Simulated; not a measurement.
# In3Rh3Sm3, PBE: a self-consistent calculation at fixed positions

Program: an electronic-structure code (development build), plane waves with its own PAW datasets. The cell is a slab in vacuum. It was generated, and needn't be a real material.

## Input

Lengths are in Å, energies in eV and positions fractional. Keys for the starting density, mixing and convergence are left out.

```yaml
crystal:
  lattice:
    - [8.386815, 0.0, 0.0]
    - [3.265126, -6.694009, 0.0]
    - [0.0, 0.0, 16.27632]
  atoms:
    - { symbol: In, position: [0.742008, 0.227837, 0.016911] }
    - { symbol: In, position: [0.083345, 0.126551, 0.144905] }
    - { symbol: In, position: [0.907113, 0.760678, 0.089466] }
    - { symbol: Rh, position: [0.738708, 0.107936, 0.190695] }
    - { symbol: Rh, position: [0.119607, 0.436635, 0.14934] }
    - { symbol: Rh, position: [0.65814, 0.694763, 0.021509] }
    - { symbol: Sm, position: [0.30903, 0.63829, 0.064388] }
    - { symbol: Sm, position: [0.444054, 0.060929, 0.101603] }
    - { symbol: Sm, position: [0.732525, 0.519471, 0.187261] }
kpoints:
  mp_grid: { grid: [3, 3, 1], shift: [0.0, 0.5, 0.0] }
magnetization:
  spin_polarized: false
scf:
  occupations: { method: fermi_dirac, width: 0.02 }
  lower_state_search: "off"
hamiltonian:
  pseudopotentials: { kind: paw }
  xc: pbe
basis:
  ecutwfc: 420
```

## Result

- Free energy: -60716.9205 eV per cell, -6746.3245 eV per atom (its zero depends on the PAW datasets)
- Energy extrapolated to zero smearing: -60716.8843 eV per cell
- Valence electrons: 138
- k-points at the start of the run: 5
- Spin: not polarised

Electrons near each atom are the smooth valence density's integral over a sphere (radii in Å: In 1.40, Rh 1.40, Sm 1.40). The spheres may overlap, only waves up to 11 Å⁻¹ are summed, and the values aren't ionic charges.

| Atom | Electrons |
|---|---|
| In 1 | 11.31 |
| In 2 | 11.57 |
| In 3 | 11.63 |
| Rh 4 | 16.00 |
| Rh 5 | 16.29 |
| Rh 6 | 16.10 |
| Sm 7 | 13.65 |
| Sm 8 | 13.72 |
| Sm 9 | 13.70 |

Long-wave Fourier components of the smooth valence density, as its integral over the cell times exp(-iG·r), in electrons:

| h k l | d, Å | Re | Im |
|---|---|---|---|
| 0 0 1 | 16.276 | 96.5 | -79.2 |
| 0 0 2 | 8.138 | 16.6 | -89.6 |
| 1 0 0 | 7.538 | 1.39 | 26.5 |
| 1 0 1 | 6.840 | 8.29 | 6.45 |
| 1 0 -1 | 6.840 | -16.2 | 24.3 |
| 0 1 0 | 6.694 | -6.74 | -2.40 |
| 1 1 0 | 6.661 | -7.60 | -2.01 |
| 0 1 1 | 6.191 | -16.0 | 9.13 |
| 0 1 -1 | 6.191 | 5.58 | 4.30 |
| 1 1 1 | 6.165 | -4.83 | 5.71 |
| 1 1 -1 | 6.165 | -6.57 | -9.02 |
| 1 0 2 | 5.530 | -12.6 | -8.27 |
| 1 0 -2 | 5.530 | -17.3 | 8.87 |
| 0 0 3 | 5.425 | -26.5 | -42.0 |

This state isn't known to be the ground state.
